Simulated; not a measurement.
# Sr2Sn2H2Ga2, HSE06: a self-consistent calculation at fixed positions

Program: an electronic-structure code (development build), plane waves with its own PAW datasets. The cell is strained, with displaced atoms. It was generated, and needn't be a real material.

## Input

Lengths are in Å, energies in eV and positions fractional. Keys for the starting density, mixing and convergence are left out.

```yaml
crystal:
  lattice:
    - [4.662071, 0.27863, -5.320242]
    - [-2.097037, 3.93669, -0.006306]
    - [4.35241, 0.082984, 5.052831]
  atoms:
    - { symbol: Sr, position: [0.011598, 0.952704, 0.998317] }
    - { symbol: Sr, position: [0.490769, 0.982034, 0.502709] }
    - { symbol: Sn, position: [0.426531, 0.716748, 0.910366] }
    - { symbol: Sn, position: [0.94807, 0.674361, 0.391493] }
    - { symbol: H, position: [0.398143, 0.35687, 0.297594] }
    - { symbol: H, position: [0.854285, 0.356508, 0.813377] }
    - { symbol: Ga, position: [0.052311, 0.31726, 0.630753] }
    - { symbol: Ga, position: [0.507697, 0.308613, 0.185251] }
kpoints:
  mp_grid: { grid: [2, 3, 2], shift: [0, 0, 0] }
magnetization:
  spin_polarized: false
scf:
  occupations: { method: cold, width: 0.024 }
hamiltonian:
  pseudopotentials: { kind: paw }
  xc: hse06
basis:
  ecutwfc: 420
```

## Result

The hybrid ran on the mesh above. Its free energy and density were then corrected to a 3×5×3 mesh, by adding the change that a PBE run showed between the two meshes.

- Free energy: -26749.2345 eV per cell, -3343.6543 eV per atom (its zero depends on the PAW datasets)
- Valence electrons: 76
- k-points at the start of the run: 8
- Spin: not polarised

Electrons near each atom are the smooth valence density's integral over a sphere (radii in Å: Sr 1.40, Sn 1.40, H 0.66, Ga 1.40). The spheres may overlap, only waves up to 11 Å⁻¹ are summed, and the values aren't ionic charges.

| Atom | Electrons |
|---|---|
| Sr 1 | 8.00 |
| Sr 2 | 8.00 |
| Sn 3 | 12.32 |
| Sn 4 | 12.30 |
| H 5 | 1.00 |
| H 6 | 0.61 |
| Ga 7 | 11.97 |
| Ga 8 | 12.59 |

Long-wave Fourier components of the smooth valence density, as its integral over the cell times exp(-iG·r), in electrons:

| h k l | d, Å | Re | Im |
|---|---|---|---|
| 1 0 0 | 6.610 | -0.15 | -5.63 |
| 0 0 1 | 6.183 | -2.33 | -3.12 |
| 1 0 -1 | 5.178 | -20.9 | -11.1 |
| 1 -1 0 | 4.090 | -2.27 | -1.88 |
| 0 1 -1 | 4.088 | 4.59 | 2.77 |
| 1 0 1 | 4.056 | -7.15 | 3.34 |
| 0 1 0 | 4.016 | -4.06 | 0.99 |
| 1 -1 1 | 3.797 | -16.0 | -3.14 |
| 2 0 0 | 3.305 | 39.7 | 6.91 |
| 2 0 -1 | 3.258 | -5.54 | 9.10 |
| 1 1 -1 | 3.226 | 3.20 | 0.38 |
| 1 -1 -1 | 3.123 | 34.4 | 6.63 |
| 2 -1 0 | 3.111 | 14.6 | 0.30 |
| 1 0 -2 | 3.100 | 6.42 | -1.02 |

This state isn't known to be the ground state.
